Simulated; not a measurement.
# PbO6Li8, r2SCAN: a self-consistent calculation at fixed positions

Program: an electronic-structure code (development build), plane waves with its own PAW datasets. The cell is strained, with displaced atoms. It was generated, and needn't be a real material.

## Input

Lengths are in Å, energies in eV and positions fractional. Keys for the starting density, mixing and convergence are left out.

```yaml
crystal:
  lattice:
    - [5.606794, -0.013494, 0.022941]
    - [-2.815083, 4.830728, -0.004827]
    - [0.029354, -3.208773, 5.225194]
  atoms:
    - { symbol: Pb, position: [0.005729, 0.012817, 0.995233] }
    - { symbol: O, position: [0.390494, 0.157676, 0.253504] }
    - { symbol: O, position: [0.101255, 0.493129, 0.245099] }
    - { symbol: O, position: [0.760376, 0.85339, 0.254] }
    - { symbol: O, position: [0.598304, 0.842637, 0.744749] }
    - { symbol: O, position: [0.911208, 0.505143, 0.749996] }
    - { symbol: O, position: [0.248744, 0.147601, 0.750125] }
    - { symbol: Li, position: [0.348439, 0.703353, 0.047036] }
    - { symbol: Li, position: [0.651787, 0.312315, 0.948323] }
    - { symbol: Li, position: [0.493317, 0.582895, 0.356192] }
    - { symbol: Li, position: [0.773418, 0.254031, 0.357472] }
    - { symbol: Li, position: [0.097829, 0.862844, 0.352054] }
    - { symbol: Li, position: [0.51607, 0.412971, 0.642514] }
    - { symbol: Li, position: [0.221462, 0.732773, 0.632686] }
    - { symbol: Li, position: [0.886052, 0.122224, 0.641485] }
kpoints:
  mp_grid: { grid: [4, 5, 4], shift: [0.0, 0.0, 0.0] }
magnetization:
  spin_polarized: false
scf:
  occupations: { method: cold, width: 0.1864 }
  lower_state_search: "off"
hamiltonian:
  pseudopotentials: { kind: paw }
  xc: r2scan
basis:
  ecutwfc: 500
```

## Result

- Free energy: -16985.3075 eV per cell, -1132.3538 eV per atom (its zero depends on the PAW datasets)
- Energy extrapolated to zero smearing: -16985.3075 eV per cell
- Valence electrons: 74
- k-points at the start of the run: 42
- Spin: not polarised

Electrons near each atom are the smooth valence density's integral over a sphere (radii in Å: Pb 1.40, O 0.95, Li 1.40). The spheres may overlap, only waves up to 11 Å⁻¹ are summed, and the values aren't ionic charges.

| Atom | Electrons |
|---|---|
| Pb 1 | 12.15 |
| O 2 | 5.70 |
| O 3 | 5.72 |
| O 4 | 5.69 |
| O 5 | 5.70 |
| O 6 | 5.70 |
| O 7 | 5.71 |
| Li 8 | 2.96 |
| Li 9 | 3.01 |
| Li 10 | 3.93 |
| Li 11 | 3.66 |
| Li 12 | 3.82 |
| Li 13 | 3.79 |
| Li 14 | 3.82 |
| Li 15 | 3.88 |

Long-wave Fourier components of the smooth valence density, as the integral over the cell of the density times exp(-iG·r), in electrons:

| h k l | d, Å | Re | Im |
|---|---|---|---|
| 0 0 1 | 5.229 | 6.05 | 0.22 |
| 1 0 0 | 4.634 | 8.09 | -0.70 |
| 1 -1 0 | 4.633 | 8.17 | 0.48 |
| 0 1 -1 | 4.607 | 7.52 | -1.13 |
| 1 -1 1 | 4.141 | 8.98 | -0.34 |
| 0 1 0 | 4.114 | 8.63 | -0.68 |
| 1 0 -1 | 4.102 | 9.60 | -0.63 |
| 1 0 1 | 3.059 | 4.12 | -0.76 |
| 1 -1 -1 | 3.043 | 3.99 | 0.70 |
| 0 1 -2 | 3.039 | 3.63 | -1.02 |
| 2 -1 0 | 2.803 | -8.70 | 0.43 |
| 1 -2 1 | 2.796 | -7.23 | 1.75 |
| 1 1 -1 | 2.784 | -7.47 | -1.20 |
| 1 -1 2 | 2.643 | 7.23 | 1.21 |

This state isn't known to be the ground state.
